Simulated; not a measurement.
# Tb3In3Rh3, a composed functional: a self-consistent calculation at fixed positions

Program: an electronic-structure code (development build), plane waves with its own PAW datasets. The cell is strained, with displaced atoms. It was generated, and needn't be a real material.

## Input

Lengths are in Å, energies in eV and positions fractional. Keys for the starting density, mixing and convergence are left out.

```yaml
crystal:
  lattice:
    - [3.805581, 6.491203, 0.114766]
    - [-4.019777, 6.614869, 0.247022]
    - [-0.069028, 0.109019, 3.74901]
  atoms:
    - { symbol: Tb, position: [0.579802, 0.410133, 0.516293] }
    - { symbol: Tb, position: [0.397187, 0.993628, 0.452876] }
    - { symbol: Tb, position: [0.004616, 0.592658, 0.542815] }
    - { symbol: In, position: [0.2453, 0.71511, 0.036459] }
    - { symbol: In, position: [0.71141, 0.994606, 0.019618] }
    - { symbol: In, position: [0.005395, 0.248994, 0.01832] }
    - { symbol: Rh, position: [0.022191, 0.965446, 0.424354] }
    - { symbol: Rh, position: [0.31994, 0.342047, 0.975976] }
    - { symbol: Rh, position: [0.66059, 0.67648, 0.015537] }
kpoints:
  mp_grid: { grid: [3, 3, 5], shift: [0.0, 0.0, 0.0] }
magnetization:
  spin_polarized: false
scf:
  occupations: { method: fermi_dirac }
  lower_state_search: "off"
hamiltonian:
  pseudopotentials: { kind: paw }
  xc: { exchange: { rpbe: 0.75, slater: 0.25 }, correlation: pbesol }
basis:
  ecutwfc: 420
```

## Result

- Free energy: -65483.1253 eV per cell, -7275.9028 eV per atom (its zero depends on the PAW datasets)
- Energy extrapolated to zero smearing: -65481.8954 eV per cell
- Valence electrons: 147
- k-points at the start of the run: 23
- Spin: not polarised

Electrons near each atom are the smooth valence density's integral over a sphere (radii in Å: Tb 1.40, In 1.40, Rh 1.40). The spheres may overlap, only waves up to 11 Å⁻¹ are summed, and the values aren't ionic charges.

| Atom | Electrons |
|---|---|
| Tb 1 | 16.92 |
| Tb 2 | 16.97 |
| Tb 3 | 16.99 |
| In 4 | 11.79 |
| In 5 | 11.62 |
| In 6 | 11.61 |
| Rh 7 | 16.40 |
| Rh 8 | 16.33 |
| Rh 9 | 16.24 |

Long-wave Fourier components of the smooth valence density, as the integral over the cell of the density times exp(-iG·r), in electrons:

| h k l | d, Å | Re | Im |
|---|---|---|---|
| 0 1 0 | 6.804 | -2.71 | 5.30 |
| 1 0 0 | 6.623 | -1.88 | -6.31 |
| 1 1 0 | 6.543 | -3.13 | 3.59 |
| 1 -1 0 | 3.909 | 10.7 | -8.71 |
| 1 2 0 | 3.860 | 5.45 | -10.6 |
| 2 1 0 | 3.760 | 12.0 | 5.69 |
| 0 0 1 | 3.743 | 0.96 | -8.31 |
| 0 2 0 | 3.402 | 14.4 | 4.13 |
| 0 1 1 | 3.364 | -2.92 | -16.0 |
| 1 1 1 | 3.330 | -16.3 | -5.22 |
| 2 0 0 | 3.312 | 14.1 | -8.90 |
| 2 2 0 | 3.271 | 12.1 | 3.85 |
| 1 0 -1 | 3.259 | -4.57 | 3.09 |
| 1 0 1 | 3.258 | -8.19 | 0.96 |

This state isn't known to be the ground state. Spin polarisation was switched off, and a magnetic state may lie much lower.
